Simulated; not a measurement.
# AgNMn3, a composed functional: a self-consistent calculation at fixed positions

Program: an electronic-structure code (development build), plane waves with its own PAW datasets. The cell is strained, with displaced atoms. It was generated, and needn't be a real material.

## Input

Lengths are in Å, energies in eV and positions fractional. Keys for the starting density, mixing and convergence are left out.

```yaml
crystal:
  lattice:
    - [3.945659, -0.024863, -0.009008]
    - [-0.024863, 4.009795, 0.09058]
    - [-0.009008, 0.09058, 3.912033]
  atoms:
    - { symbol: Ag, position: [0.067867, 0.96403, 0.012611] }
    - { symbol: "N", position: [0.516364, 0.541386, 0.421367] }
    - { symbol: Mn, position: [0.978889, 0.521207, 0.523169], spin: 4.5 }
    - { symbol: Mn, position: [0.516766, 0.980244, 0.520029], spin: 4.5 }
    - { symbol: Mn, position: [0.476389, 0.5182, 0.930715], spin: 4.5 }
kpoints:
  mp_grid: { grid: [5, 5, 5], shift: [0, 0, 0] }
magnetization:
  spin_polarized: true
scf:
  occupations: { method: fermi_dirac }
hamiltonian:
  pseudopotentials: { kind: paw }
  xc:
    exchange: pbe
    correlation: pbe
    exx: { coeff: 0.316, omega: 0.154 }
basis:
  ecutwfc: 420
```

## Result

- Free energy: -19671.5534 eV per cell, -3934.3107 eV per atom (its zero depends on the PAW datasets)
- Energy extrapolated to zero smearing: -19671.5303 eV per cell
- Valence electrons: 69
- k-points at the start of the run: 63
- Spin: collinear
- Total spin moment of the cell: about 4.0 μB

Electrons near each atom are the smooth valence density's integral over a sphere (radii in Å: Ag 1.40, N 1.02, Mn 1.40). The spheres may overlap, only waves up to 11 Å⁻¹ are summed, and the values aren't ionic charges. The spin moments are the program's own, from other spheres that don't overlap.

| Atom | Electrons | Spin moment, μB |
|---|---|---|
| Ag 1 | 18.45 | 0.01 |
| N 2 | 5.25 | -0.03 |
| Mn 3 | 14.82 | 3.44 |
| Mn 4 | 14.88 | 3.36 |
| Mn 5 | 14.96 | -3.43 |

Long-wave Fourier components of the smooth valence density, as its integral over the cell times exp(-iG·r), in electrons:

| h k l | d, Å | Re | Im |
|---|---|---|---|
| 0 1 0 | 4.006 | -1.16 | 8.87 |
| 1 0 0 | 3.945 | -2.23 | -4.68 |
| 0 0 1 | 3.909 | -1.46 | 5.18 |
| 0 1 1 | 2.864 | 5.32 | -3.40 |
| 1 -1 0 | 2.829 | 3.10 | -4.59 |
| 1 1 0 | 2.794 | 4.82 | -3.44 |
| 1 0 -1 | 2.783 | 4.76 | -5.61 |
| 1 0 1 | 2.771 | 4.89 | -12.1 |
| 0 1 -1 | 2.736 | 5.52 | 4.12 |
| 1 -1 -1 | 2.331 | 30.9 | -3.49 |
| 1 1 1 | 2.305 | 31.5 | -1.35 |
| 1 -1 1 | 2.254 | 27.7 | -4.54 |
| 1 1 -1 | 2.243 | 32.1 | -0.08 |
| 0 2 0 | 2.003 | 31.3 | 0.77 |

This state isn't known to be the ground state.
